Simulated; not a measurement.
# Cs2Cl6Fe2Br, a composed functional: a self-consistent calculation at fixed positions

Program: an electronic-structure code (development build), plane waves with its own PAW datasets. The cell is a crystal's, with a point defect. It was generated, and needn't be a real material.

## Input

Lengths are in Å, energies in eV and positions fractional. Keys for the starting density, mixing and convergence are left out.

```yaml
crystal:
  lattice:
    - [3.749034, 6.645121, -0.046554]
    - [-3.689203, 6.610577, -0.097262]
    - [0.042268, -0.069213, 6.383618]
  atoms:
    - { symbol: Cs, position: [0.330763, 0.332577, 0.752864] }
    - { symbol: Cs, position: [0.665387, 0.663751, 0.255814] }
    - { symbol: Cl, position: [0.15676, 0.162086, 0.250835] }
    - { symbol: Cl, position: [0.846738, 0.312754, 0.748228] }
    - { symbol: Cl, position: [0.682576, 0.157527, 0.249847] }
    - { symbol: Cl, position: [0.844015, 0.847571, 0.753874] }
    - { symbol: Cl, position: [0.155729, 0.685138, 0.246758] }
    - { symbol: Cl, position: [0.319472, 0.837541, 0.756689] }
    - { symbol: Fe, position: [0.004163, 0.994525, 0.004045] }
    - { symbol: Fe, position: [0.996205, 0.001503, 0.500842] }
    - { symbol: Br, position: [0.136443, 0.455256, 0.207955] }
kpoints:
  mp_grid: { grid: [3, 3, 3], shift: [0.5, 0.5, 0.5] }
magnetization:
  spin_polarized: false
scf:
  occupations: { method: fermi_dirac }
  lower_state_search: "off"
hamiltonian:
  pseudopotentials: { kind: paw }
  xc: { exchange: r2scan, correlation: pbe }
basis:
  ecutwfc: 500
```

## Result

- Free energy: -29640.9404 eV per cell, -2694.6309 eV per atom (its zero depends on the PAW datasets)
- Energy extrapolated to zero smearing: -29640.8182 eV per cell
- Valence electrons: 99
- k-points at the start of the run: 14
- Spin: not polarised

Electrons near each atom are the smooth valence density's integral over a sphere (radii in Å: Cs 1.40, Cl 1.28, Fe 1.40, Br 1.40). The spheres may overlap, only waves up to 11 Å⁻¹ are summed, and the values aren't ionic charges.

| Atom | Electrons |
|---|---|
| Cs 1 | 6.69 |
| Cs 2 | 6.70 |
| Cl 3 | 6.40 |
| Cl 4 | 6.22 |
| Cl 5 | 6.22 |
| Cl 6 | 6.22 |
| Cl 7 | 6.77 |
| Cl 8 | 6.22 |
| Fe 9 | 15.05 |
| Fe 10 | 15.03 |
| Br 11 | 7.09 |

Long-wave Fourier components of the smooth valence density, as its integral over the cell times exp(-iG·r), in electrons:

| h k l | d, Å | Re | Im |
|---|---|---|---|
| 1 1 0 | 6.627 | 26.3 | 3.41 |
| 1 0 0 | 6.512 | 34.8 | -4.21 |
| 0 1 0 | 6.460 | 25.5 | -1.54 |
| 0 0 1 | 6.382 | 1.79 | -5.42 |
| 1 1 -1 | 4.648 | -2.07 | -2.83 |
| 0 1 -1 | 4.592 | -0.79 | -3.81 |
| 1 0 1 | 4.561 | -1.04 | -4.98 |
| 1 0 -1 | 4.555 | 2.70 | 0.86 |
| 1 1 1 | 4.548 | 0.34 | 4.65 |
| 0 1 1 | 4.490 | -1.19 | 4.71 |
| 2 1 0 | 3.814 | 24.5 | 4.70 |
| 1 2 0 | 3.783 | 29.1 | 0.53 |
| 1 -1 0 | 3.719 | 23.2 | 3.71 |
| 2 2 0 | 3.313 | 9.59 | -2.47 |

This state isn't known to be the ground state.
